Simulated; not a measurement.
# Ni2Y, r2SCAN: a self-consistent calculation at fixed positions

Program: an electronic-structure code (development build), plane waves with its own PAW datasets. The cell is a known structure type with other elements put in, then strained and with its atoms displaced. It was generated, and needn't be a real material.

## Input

Lengths are in Å, energies in eV and positions fractional. Keys for the starting density, mixing and convergence are left out.

```yaml
crystal:
  lattice:
    - [-0.048333, 3.964532, 0.107727]
    - [3.727604, -0.048333, 0.058374]
    - [1.771676, 1.832682, -4.351107]
  atoms:
    - { symbol: Ni, position: [0.734246, 0.23107, 0.519123] }
    - { symbol: Ni, position: [0.246002, 0.74384, 0.497167] }
    - { symbol: "Y", position: [0.996879, 0.009351, 0.998231] }
kpoints:
  mp_grid: { grid: [5, 5, 4], shift: [0.5, 0.5, 0.5] }
magnetization:
  spin_polarized: false
scf:
  occupations: { method: fermi_dirac }
  lower_state_search: "off"
hamiltonian:
  pseudopotentials: { kind: paw }
  xc: r2scan
basis:
  ecutwfc: 500
```

## Result

- Free energy: -15549.5380 eV per cell, -5183.1793 eV per atom (its zero depends on the PAW datasets)
- Energy extrapolated to zero smearing: -15549.4896 eV per cell
- Valence electrons: 47
- k-points at the start of the run: 50
- Spin: not polarised

Electrons near each atom are the smooth valence density's integral over a sphere (radii in Å: Ni 1.38, Y 1.40). The spheres may overlap, only waves up to 11 Å⁻¹ are summed, and the values aren't ionic charges.

| Atom | Electrons |
|---|---|
| Ni 1 | 17.38 |
| Ni 2 | 17.37 |
| Y 3 | 8.79 |

Long-wave Fourier components of the smooth valence density, as its integral over the cell times exp(-iG·r), in electrons:

| h k l | d, Å | Re | Im |
|---|---|---|---|
| 0 0 1 | 4.427 | -24.0 | 1.71 |
| 1 0 0 | 3.692 | 5.31 | 0.06 |
| 1 0 1 | 3.541 | 5.18 | 0.18 |
| 0 1 0 | 3.474 | 7.19 | -0.26 |
| 0 1 1 | 3.395 | 6.70 | -0.25 |
| 1 -1 0 | 2.750 | -21.2 | 0.81 |
| 1 1 1 | 2.678 | -20.9 | -2.42 |
| 1 0 -1 | 2.433 | 6.46 | 0.32 |
| 1 1 0 | 2.356 | 27.2 | 3.18 |
| 1 -1 -1 | 2.352 | 27.4 | 1.09 |
| 0 1 -1 | 2.350 | 1.21 | -0.59 |
| 1 -1 1 | 2.320 | 27.1 | -1.27 |
| 1 0 2 | 2.305 | 5.96 | 0.05 |
| 0 1 2 | 2.278 | 1.33 | -0.08 |

This state isn't known to be the ground state.
